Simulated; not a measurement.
# Ir4Y2Si4, HSE06: a self-consistent calculation at fixed positions

Program: an electronic-structure code (development build), plane waves with its own PAW datasets. The cell is strained, with displaced atoms. It was generated, and needn't be a real material.

## Input

Lengths are in Å, energies in eV and positions fractional. Keys for the starting density, mixing and convergence are left out.

```yaml
crystal:
  lattice:
    - [4.096629, -0.074935, 0.104923]
    - [-0.074935, 4.02796, -0.020161]
    - [0.250454, -0.048126, 9.9374]
  atoms:
    - { symbol: Ir, position: [0.757299, 0.232306, 0.009093] }
    - { symbol: Ir, position: [0.241228, 0.74397, 0.012989] }
    - { symbol: Ir, position: [0.213654, 0.277194, 0.623947] }
    - { symbol: Ir, position: [0.744778, 0.703596, 0.386509] }
    - { symbol: "Y", position: [0.302131, 0.22357, 0.23843] }
    - { symbol: "Y", position: [0.752616, 0.784024, 0.735899] }
    - { symbol: Si, position: [0.76773, 0.280435, 0.492614] }
    - { symbol: Si, position: [0.267262, 0.744818, 0.496153] }
    - { symbol: Si, position: [0.248329, 0.200878, 0.850233] }
    - { symbol: Si, position: [0.742326, 0.792217, 0.123974] }
kpoints:
  mp_grid: { grid: [3, 3, 1], shift: [0, 0, 0] }
magnetization:
  spin_polarized: false
scf:
  occupations: { method: fermi_dirac }
hamiltonian:
  pseudopotentials: { kind: paw }
  xc: hse06
basis:
  ecutwfc: 420
```

## Result

The hybrid ran on the mesh above. Its free energy and density were then corrected to a 5×5×2 mesh, by adding the change that a PBE run showed between the two meshes.

- Free energy: -58003.7711 eV per cell, -5800.3771 eV per atom (its zero depends on the PAW datasets)
- Valence electrons: 106
- k-points at the start of the run: 5
- Spin: not polarised

Electrons near each atom are the smooth valence density's integral over a sphere (radii in Å: Ir 1.40, Y 1.40, Si 1.40). The spheres may overlap, only waves up to 11 Å⁻¹ are summed, and the values aren't ionic charges.

| Atom | Electrons |
|---|---|
| Ir 1 | 16.36 |
| Ir 2 | 16.29 |
| Ir 3 | 16.60 |
| Ir 4 | 16.71 |
| Y 5 | 8.90 |
| Y 6 | 8.89 |
| Si 7 | 4.57 |
| Si 8 | 4.22 |
| Si 9 | 3.82 |
| Si 10 | 4.54 |

Long-wave Fourier components of the smooth valence density, as its integral over the cell times exp(-iG·r), in electrons:

| h k l | d, Å | Re | Im |
|---|---|---|---|
| 0 0 1 | 9.928 | 5.86 | -1.35 |
| 0 0 2 | 4.964 | 18.1 | -6.42 |
| 1 0 0 | 4.091 | 1.51 | 0.72 |
| 0 1 0 | 4.026 | -1.54 | -0.27 |
| 1 0 1 | 3.851 | 5.26 | 2.93 |
| 0 1 -1 | 3.742 | 0.18 | -2.33 |
| 0 1 1 | 3.720 | 11.9 | 0.14 |
| 1 0 -1 | 3.717 | -6.47 | -5.97 |
| 0 0 3 | 3.309 | 30.1 | -6.81 |
| 1 0 2 | 3.238 | -16.2 | -0.98 |
| 0 1 -2 | 3.140 | 15.1 | 3.49 |
| 0 1 2 | 3.114 | -19.3 | 0.15 |
| 1 0 -2 | 3.081 | 21.0 | 4.17 |
| 1 -1 0 | 2.923 | 8.32 | 1.35 |

This state isn't known to be the ground state.
